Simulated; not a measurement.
# C2Cd, RPBE: a self-consistent calculation at fixed positions

Program: an electronic-structure code (development build), plane waves with its own PAW datasets. The cell is a known structure type with other elements put in, at an estimated volume. It was generated, and needn't be a real material.

## Input

Lengths are in Å, energies in eV and positions fractional. Keys for the starting density, mixing and convergence are left out.

```yaml
crystal:
  lattice:
    - [0.0, 3.560708, 0.0]
    - [3.560708, 0.0, 0.0]
    - [1.780354, 1.780354, -3.004045]
  atoms:
    - { symbol: C, position: [0.396, 0.396, 0.208] }
    - { symbol: C, position: [0.604, 0.604, 0.792] }
    - { symbol: Cd, position: [0.0, 0.0, 0.0] }
kpoints:
  mp_grid: { grid: [6, 6, 6], shift: [0.0, 0.0, 0.0] }
magnetization:
  spin_polarized: false
scf:
  occupations: { method: fermi_dirac }
  lower_state_search: "off"
hamiltonian:
  pseudopotentials: { kind: paw }
  xc: rpbe
basis:
  ecutwfc: 420
```

## Result

- Free energy: -8763.4654 eV per cell, -2921.1551 eV per atom (its zero depends on the PAW datasets)
- Energy extrapolated to zero smearing: -8763.4653 eV per cell
- Valence electrons: 28
- k-points at the start of the run: 30
- Spin: not polarised

Electrons near each atom are the smooth valence density's integral over a sphere (radii in Å: C 1.06, Cd 1.40). The spheres may overlap, only waves up to 11 Å⁻¹ are summed, and the values aren't ionic charges.

| Atom | Electrons |
|---|---|
| C 1 | 4.27 |
| C 2 | 4.27 |
| Cd 3 | 18.69 |

Long-wave Fourier components of the smooth valence density, as its integral over the cell times exp(-iG·r), in electrons:

| h k l | d, Å | Re | Im |
|---|---|---|---|
| 0 1 0 | 3.063 | 9.81 | 0.00 |
| 0 1 1 | 3.063 | 9.81 | 0.00 |
| 1 0 0 | 3.063 | 9.81 | 0.00 |
| 1 0 1 | 3.063 | 9.81 | 0.00 |
| 0 0 1 | 3.004 | 14.6 | 0.00 |
| 1 1 1 | 2.518 | 15.7 | 0.00 |
| 1 -1 0 | 2.518 | 15.7 | 0.00 |
| 1 1 0 | 1.930 | 9.47 | 0.00 |
| 1 1 2 | 1.930 | 9.47 | 0.00 |
| 1 -1 1 | 1.930 | 9.47 | 0.00 |
| 1 -1 -1 | 1.930 | 9.47 | 0.00 |
| 0 2 1 | 1.780 | 9.84 | 0.00 |
| 2 0 1 | 1.780 | 9.84 | 0.00 |
| 0 1 2 | 1.746 | 8.18 | 0.00 |

This state isn't known to be the ground state.
